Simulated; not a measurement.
# VO2Li, PBE +U: a self-consistent calculation at fixed positions

Program: an electronic-structure code (development build), plane waves with its own PAW datasets. The cell is a slab in vacuum. It was generated, and needn't be a real material.

## Input

Lengths are in Å, energies in eV and positions fractional. Keys for the starting density, mixing and convergence are left out.

```yaml
crystal:
  lattice:
    - [4.918194, 0.0, 0.0]
    - [-0.952065, 5.175379, 0.0]
    - [0.0, 0.0, 10.711642]
  atoms:
    - { symbol: V, position: [0.646654, 0.457385, 0.049846], spin: 2.0 }
    - { symbol: O, position: [0.035568, 0.691052, 0.07374] }
    - { symbol: O, position: [0.325427, 0.254519, 0.005429] }
    - { symbol: Li, position: [0.420056, 0.953369, 0.120238] }
kpoints:
  mp_grid: { grid: [4, 4, 1], shift: [0.5, 0.5, 0.0] }
magnetization:
  spin_polarized: true
scf:
  occupations: { method: cold, width: 0.0321 }
hamiltonian:
  pseudopotentials: { kind: paw }
  xc: pbe
  hubbard:
    projectors: all-electron-ortho-atomic
    sites: [{ species: V, l: d, u_eff: 6.08 }]
basis:
  ecutwfc: 420
```

## Result

- Free energy: -4245.4960 eV per cell, -1061.3740 eV per atom (its zero depends on the PAW datasets)
- Energy extrapolated to zero smearing: -4245.4960 eV per cell
- Valence electrons: 28
- k-points at the start of the run: 8
- Spin: collinear
- Total spin moment of the cell: about 2.0 μB

Electrons near each atom are the smooth valence density's integral over a sphere (radii in Å: V 1.40, O 0.95, Li 1.40). The spheres may overlap, only waves up to 11 Å⁻¹ are summed, and the values aren't ionic charges. The spin moments are the program's own, from other spheres that don't overlap.

| Atom | Electrons | Spin moment, μB |
|---|---|---|
| V 1 | 12.14 | 1.78 |
| O 2 | 5.41 | -0.56 |
| O 3 | 5.55 | -0.39 |
| Li 4 | 2.54 | 0.01 |

Eigenvalues of the Hubbard occupation matrices (spin up; spin down):

- V 1 3d: 0.17 0.24 0.71 0.99 1.00; 0.00 0.00 0.08 0.10 0.13

Long-wave Fourier components of the smooth valence density, as its integral over the cell times exp(-iG·r), in electrons:

| h k l | d, Å | Re | Im |
|---|---|---|---|
| 0 0 1 | 10.712 | 25.1 | -8.42 |
| 0 0 2 | 5.356 | 18.0 | -13.6 |
| 0 1 0 | 5.175 | -10.4 | -2.54 |
| 1 0 0 | 4.837 | -5.18 | 0.87 |
| 0 1 1 | 4.660 | -8.09 | -0.41 |
| 0 1 -1 | 4.660 | -11.5 | -5.70 |
| 1 0 1 | 4.408 | -3.79 | 1.62 |
| 1 0 -1 | 4.408 | -5.94 | 0.07 |
| 1 -1 0 | 3.904 | 3.46 | -16.0 |
| 0 1 2 | 3.722 | -5.77 | 0.69 |
| 0 1 -2 | 3.722 | -10.8 | -9.13 |
| 1 -1 1 | 3.668 | -0.98 | -13.2 |
| 1 -1 -1 | 3.668 | 8.92 | -15.8 |
| 1 0 2 | 3.590 | -1.92 | 1.98 |

This state isn't known to be the ground state.
